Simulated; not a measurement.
# O2NaMn, BLYP: a self-consistent calculation at fixed positions

Program: an electronic-structure code (development build), plane waves with its own PAW datasets. The cell is strained, with displaced atoms. It was generated, and needn't be a real material.

## Input

Lengths are in Å, energies in eV and positions fractional. Keys for the starting density, mixing and convergence are left out.

```yaml
crystal:
  lattice:
    - [-0.02674, 2.869282, -0.003524]
    - [2.828166, -1.46096, -0.012491]
    - [-0.556166, 1.446517, -5.418206]
  atoms:
    - { symbol: O, position: [0.305717, 0.720694, 0.201951] }
    - { symbol: O, position: [0.63721, 0.229955, 0.805832] }
    - { symbol: Na, position: [0.573556, 0.523086, 0.48801] }
    - { symbol: Mn, position: [0.018825, 0.020779, 0.97244] }
kpoints:
  mp_grid: { grid: [7, 6, 4], shift: [0.0, 0.0, 0.0] }
magnetization:
  spin_polarized: false
scf:
  occupations: { method: fermi_dirac }
  lower_state_search: "off"
hamiltonian:
  pseudopotentials: { kind: paw }
  xc: blyp
basis:
  ecutwfc: 420
```

## Result

- Free energy: -6534.4030 eV per cell, -1633.6008 eV per atom (its zero depends on the PAW datasets)
- Energy extrapolated to zero smearing: -6534.2985 eV per cell
- Valence electrons: 36
- k-points at the start of the run: 86
- Spin: not polarised

Electrons near each atom are the smooth valence density's integral over a sphere (radii in Å: O 0.95, Na 1.40, Mn 1.40). The spheres may overlap, only waves up to 11 Å⁻¹ are summed, and the values aren't ionic charges.

| Atom | Electrons |
|---|---|
| O 1 | 5.63 |
| O 2 | 5.80 |
| Na 3 | 8.54 |
| Mn 4 | 15.46 |

Long-wave Fourier components of the smooth valence density, as the integral over the cell of the density times exp(-iG·r), in electrons:

| h k l | d, Å | Re | Im |
|---|---|---|---|
| 0 0 1 | 5.419 | 8.53 | 1.48 |
| 0 1 0 | 2.802 | 3.15 | -0.37 |
| 0 0 2 | 2.710 | 8.66 | 4.58 |
| 0 1 -1 | 2.591 | 7.45 | -5.60 |
| 1 -1 1 | 2.530 | 4.91 | 3.20 |
| 1 0 0 | 2.491 | -0.27 | 0.96 |
| 1 -1 0 | 2.478 | 8.34 | -1.97 |
| 1 0 1 | 2.446 | 7.23 | -2.97 |
| 0 1 1 | 2.398 | 21.9 | 0.88 |
| 1 -1 2 | 2.143 | 19.6 | 1.73 |
| 1 0 -1 | 2.116 | 16.6 | -4.25 |
| 1 -1 -1 | 2.052 | -2.18 | 0.61 |
| 0 1 -2 | 2.047 | -1.88 | -2.71 |
| 1 0 2 | 2.037 | 1.64 | 3.28 |

This state isn't known to be the ground state. Spin polarisation was switched off, and a magnetic state may lie much lower.
